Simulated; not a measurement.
# Sb2Ag2Al2, a composed functional: a self-consistent calculation at fixed positions

Program: an electronic-structure code (development build), plane waves with its own PAW datasets. The cell is a known structure type with other elements put in, then strained and with its atoms displaced. It was generated, and needn't be a real material.

## Input

Lengths are in Å, energies in eV and positions fractional. Keys for the starting density, mixing and convergence are left out.

```yaml
crystal:
  lattice:
    - [4.25096, 0.116079, 0.132007]
    - [0.116079, 4.400171, 0.108571]
    - [0.205768, 0.169237, 6.741651]
  atoms:
    - { symbol: Sb, position: [0.234388, 0.29263, 0.745794] }
    - { symbol: Sb, position: [0.797635, 0.649942, 0.216016] }
    - { symbol: Ag, position: [0.756078, 0.222891, 0.003687] }
    - { symbol: Ag, position: [0.224106, 0.766822, 0.009318] }
    - { symbol: Al, position: [0.272874, 0.151189, 0.35057] }
    - { symbol: Al, position: [0.726543, 0.817011, 0.654472] }
kpoints:
  mp_grid: { grid: [4, 4, 3], shift: [0.5, 0.0, 0.0] }
magnetization:
  spin_polarized: false
scf:
  occupations: { method: fermi_dirac }
  lower_state_search: "off"
hamiltonian:
  pseudopotentials: { kind: paw }
  xc:
    exchange: { pbe: { weight: 1.0, kappa: 0.901, mu: 0.1481 } }
    correlation: lda
basis:
  ecutwfc: 420
```

## Result

- Free energy: -29211.4948 eV per cell, -4868.5825 eV per atom (its zero depends on the PAW datasets)
- Energy extrapolated to zero smearing: -29211.4553 eV per cell
- Valence electrons: 74
- k-points at the start of the run: 24
- Spin: not polarised

Electrons near each atom are the smooth valence density's integral over a sphere (radii in Å: Sb 1.40, Ag 1.40, Al 1.40). The spheres may overlap, only waves up to 11 Å⁻¹ are summed, and the values aren't ionic charges.

| Atom | Electrons |
|---|---|
| Sb 1 | 13.26 |
| Sb 2 | 13.51 |
| Ag 3 | 18.39 |
| Ag 4 | 18.45 |
| Al 5 | 1.83 |
| Al 6 | 1.80 |

Long-wave Fourier components of the smooth valence density, as its integral over the cell times exp(-iG·r), in electrons:

| h k l | d, Å | Re | Im |
|---|---|---|---|
| 0 0 1 | 6.726 | 34.6 | -1.10 |
| 0 1 0 | 4.392 | -4.15 | -1.50 |
| 1 0 0 | 4.241 | 7.12 | -0.24 |
| 0 1 1 | 3.760 | 19.7 | 5.10 |
| 1 0 1 | 3.688 | 21.6 | 0.46 |
| 0 1 -1 | 3.600 | -15.0 | -0.85 |
| 1 0 -1 | 3.495 | -13.9 | 4.56 |
| 0 0 2 | 3.363 | 8.05 | -6.80 |
| 1 1 0 | 3.132 | 7.04 | 0.92 |
| 1 -1 0 | 2.975 | -10.1 | -4.75 |
| 1 1 1 | 2.928 | 19.2 | 0.20 |
| 1 1 -1 | 2.759 | 26.6 | 3.17 |
| 0 1 2 | 2.733 | 13.2 | 3.75 |
| 1 -1 1 | 2.731 | -31.9 | 1.66 |

This state isn't known to be the ground state.
